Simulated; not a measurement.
# Fe6Ga6Sc, PBE: a self-consistent calculation at fixed positions

Program: an electronic-structure code (development build), plane waves with its own PAW datasets. The cell matches entry 1524060 of the Crystallography Open Database, at 1.049 times its volume per atom.

## Input

Lengths are in Å, energies in eV and positions fractional. Keys for the starting density, mixing and convergence are left out.

```yaml
crystal:
  lattice:
    - [0.0, 0.0, 5.090007]
    - [4.283675, -4.376146, 2.545004]
    - [4.283675, 4.376146, -2.545004]
  atoms:
    - { symbol: Fe, position: [0.5, 0.757, 0.757] }
    - { symbol: Fe, position: [0.5, 0.243, 0.243] }
    - { symbol: Ga, position: [0.335, 0.165, 0.835] }
    - { symbol: Ga, position: [0.665, 0.835, 0.165] }
    - { symbol: Ga, position: [0.0, 0.336, 0.336] }
    - { symbol: Ga, position: [0.0, 0.664, 0.664] }
    - { symbol: Sc, position: [0.0, 0.0, 0.0] }
    - { symbol: Ga, position: [0.345, 0.655, 0.345] }
    - { symbol: Ga, position: [0.655, 0.345, 0.655] }
    - { symbol: Fe, position: [0.5, 0.0, 0.5] }
    - { symbol: Fe, position: [0.0, 0.0, 0.5] }
    - { symbol: Fe, position: [0.5, 0.5, 0.0] }
    - { symbol: Fe, position: [0.0, 0.5, 0.0] }
kpoints:
  mp_grid: { grid: [4, 3, 3], shift: [0.0, 0.5, 0.5] }
magnetization:
  spin_polarized: false
scf:
  occupations: { method: fermi_dirac }
  lower_state_search: "off"
hamiltonian:
  pseudopotentials: { kind: paw }
  xc: pbe
basis:
  ecutwfc: 420
```

## Result

- Free energy: -51718.2894 eV per cell, -3978.3300 eV per atom (its zero depends on the PAW datasets)
- Energy extrapolated to zero smearing: -51717.8708 eV per cell
- Valence electrons: 185
- k-points at the start of the run: 14
- Spin: not polarised

Electrons near each atom are the smooth valence density's integral over a sphere (radii in Å: Fe 1.40, Ga 1.40, Sc 1.40). The spheres may overlap, only waves up to 11 Å⁻¹ are summed, and the values aren't ionic charges.

| Atom | Electrons |
|---|---|
| Fe 1 | 15.87 |
| Fe 2 | 15.87 |
| Ga 3 | 12.27 |
| Ga 4 | 12.27 |
| Ga 5 | 12.15 |
| Ga 6 | 12.15 |
| Sc 7 | 9.46 |
| Ga 8 | 12.21 |
| Ga 9 | 12.21 |
| Fe 10 | 15.83 |
| Fe 11 | 15.83 |
| Fe 12 | 15.83 |
| Fe 13 | 15.83 |

Long-wave Fourier components of the smooth valence density, as its integral over the cell times exp(-iG·r), in electrons:

| h k l | d, Å | Re | Im |
|---|---|---|---|
| 0 1 0 | 6.122 | -2.64 | 0.00 |
| 0 0 1 | 6.122 | -2.64 | 0.00 |
| 1 0 0 | 4.400 | -20.5 | 0.00 |
| 1 1 -1 | 4.400 | -20.5 | 0.00 |
| 0 1 -1 | 4.376 | -15.7 | 0.00 |
| 1 0 -1 | 4.376 | -4.09 | 0.00 |
| 1 1 0 | 4.376 | -4.09 | 0.00 |
| 0 1 1 | 4.284 | -40.0 | 0.00 |
| 1 0 1 | 3.094 | -1.99 | 0.00 |
| 1 1 -2 | 3.094 | -1.99 | 0.00 |
| 1 2 -1 | 3.094 | -1.99 | 0.00 |
| 1 -1 0 | 3.094 | -1.99 | 0.00 |
| 1 0 -2 | 3.069 | 1.15 | 0.00 |
| 1 2 0 | 3.069 | 1.15 | 0.00 |

This state isn't known to be the ground state.
